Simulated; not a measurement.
# Mg2Pb2Li4, a composed functional: a self-consistent calculation at fixed positions

Program: an electronic-structure code (development build), plane waves with its own PAW datasets. The cell is strained, with displaced atoms. It was generated, and needn't be a real material.

## Input

Lengths are in Å, energies in eV and positions fractional. Keys for the starting density, mixing and convergence are left out.

```yaml
crystal:
  lattice:
    - [-3.435989, 6.83732, 3.441932]
    - [3.408274, 0.001322, 3.411572]
    - [3.399408, 3.395275, 0.010188]
  atoms:
    - { symbol: Mg, position: [0.000569, 0.015632, 0.005059] }
    - { symbol: Mg, position: [0.522041, 0.510398, 0.978645] }
    - { symbol: Pb, position: [0.238557, 0.72605, 0.533259] }
    - { symbol: Pb, position: [0.731112, 0.228314, 0.508503] }
    - { symbol: Li, position: [0.111543, 0.387359, 0.252003] }
    - { symbol: Li, position: [0.630282, 0.868105, 0.260658] }
    - { symbol: Li, position: [0.365485, 0.134864, 0.729655] }
    - { symbol: Li, position: [0.864578, 0.617523, 0.750776] }
kpoints:
  mp_grid: { grid: [3, 5, 5], shift: [0.0, 0.5, 0.0] }
magnetization:
  spin_polarized: false
scf:
  occupations: { method: fermi_dirac }
  lower_state_search: "off"
hamiltonian:
  pseudopotentials: { kind: paw }
  xc:
    exchange: { pbe: { weight: 1.0, kappa: 0.826, mu: 0.2281 } }
    correlation: pbesol
basis:
  ecutwfc: 420
```

## Result

- Free energy: -28553.3034 eV per cell, -3569.1629 eV per atom (its zero depends on the PAW datasets)
- Energy extrapolated to zero smearing: -28553.2724 eV per cell
- Valence electrons: 60
- k-points at the start of the run: 38
- Spin: not polarised

Electrons near each atom are the smooth valence density's integral over a sphere (radii in Å: Mg 1.40, Pb 1.40, Li 1.40). The spheres may overlap, only waves up to 11 Å⁻¹ are summed, and the values aren't ionic charges.

| Atom | Electrons |
|---|---|
| Mg 1 | 8.82 |
| Mg 2 | 8.83 |
| Pb 3 | 12.12 |
| Pb 4 | 12.15 |
| Li 5 | 2.68 |
| Li 6 | 2.72 |
| Li 7 | 2.70 |
| Li 8 | 2.72 |

Long-wave Fourier components of the smooth valence density, as the integral over the cell of the density times exp(-iG·r), in electrons:

| h k l | d, Å | Re | Im |
|---|---|---|---|
| 1 0 0 | 7.917 | -0.29 | 1.43 |
| 0 1 0 | 4.109 | -0.52 | -0.27 |
| 0 1 1 | 4.107 | -1.37 | -1.48 |
| 1 0 1 | 4.095 | 2.42 | -0.37 |
| 2 0 0 | 3.958 | -3.66 | -5.88 |
| 1 1 1 | 3.937 | -2.59 | -3.63 |
| 1 -1 0 | 3.935 | -3.23 | 1.06 |
| 0 0 1 | 3.921 | -3.61 | 3.28 |
| 1 1 0 | 3.414 | 23.3 | 1.47 |
| 1 -1 -1 | 3.411 | 23.7 | 0.44 |
| 2 0 1 | 3.406 | 23.9 | -1.15 |
| 2 1 1 | 3.136 | 1.66 | 1.08 |
| 2 -1 0 | 3.134 | 0.35 | 2.50 |
| 1 0 -1 | 3.126 | -0.45 | 2.20 |

This state isn't known to be the ground state.
